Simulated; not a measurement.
# SAu2, r2SCAN: a self-consistent calculation at fixed positions

Program: an electronic-structure code (development build), plane waves with its own PAW datasets. The cell is a known structure type with other elements put in, then strained and with its atoms displaced. It was generated, and needn't be a real material.

## Input

Lengths are in Å, energies in eV and positions fractional. Keys for the starting density, mixing and convergence are left out.

```yaml
crystal:
  lattice:
    - [0.02553, 3.629814, 0.015219]
    - [3.568936, 0.02553, -0.0455]
    - [1.852648, 1.809137, -4.393867]
  atoms:
    - { symbol: S, position: [0.04531, 0.045153, 0.927565] }
    - { symbol: Au, position: [0.29854, 0.379767, 0.30524] }
    - { symbol: Au, position: [0.663319, 0.651271, 0.661803] }
kpoints:
  mp_grid: { grid: [5, 6, 4], shift: [0.0, 0.0, 0.5] }
magnetization:
  spin_polarized: false
scf:
  occupations: { method: fermi_dirac }
  lower_state_search: "off"
hamiltonian:
  pseudopotentials: { kind: paw }
  xc: r2scan
basis:
  ecutwfc: 500
```

## Result

- Free energy: -27231.5301 eV per cell, -9077.1767 eV per atom (its zero depends on the PAW datasets)
- Energy extrapolated to zero smearing: -27231.5046 eV per cell
- Valence electrons: 44
- k-points at the start of the run: 60
- Spin: not polarised

Electrons near each atom are the smooth valence density's integral over a sphere (radii in Å: S 1.32, Au 1.40). The spheres may overlap, only waves up to 11 Å⁻¹ are summed, and the values aren't ionic charges.

| Atom | Electrons |
|---|---|
| S 1 | 5.13 |
| Au 2 | 17.70 |
| Au 3 | 17.73 |

Long-wave Fourier components of the smooth valence density, as the integral over the cell of the density times exp(-iG·r), in electrons:

| h k l | d, Å | Re | Im |
|---|---|---|---|
| 0 0 1 | 4.378 | -9.32 | 0.42 |
| 1 0 0 | 3.363 | -7.56 | -2.11 |
| 1 0 1 | 3.342 | -13.0 | -3.11 |
| 0 1 1 | 3.334 | -7.00 | 0.45 |
| 0 1 0 | 3.275 | -13.7 | 0.79 |
| 1 1 1 | 2.563 | 21.7 | 2.33 |
| 1 -1 0 | 2.526 | 20.2 | 4.07 |
| 0 1 2 | 2.288 | 18.4 | 2.66 |
| 1 0 -1 | 2.284 | 18.4 | -0.57 |
| 1 0 2 | 2.265 | 16.9 | 6.12 |
| 0 1 -1 | 2.231 | 16.8 | -4.07 |
| 1 1 2 | 2.224 | -6.32 | -1.33 |
| 1 -1 -1 | 2.211 | -10.2 | -1.80 |
| 1 1 0 | 2.200 | -5.87 | -0.79 |

This state isn't known to be the ground state.
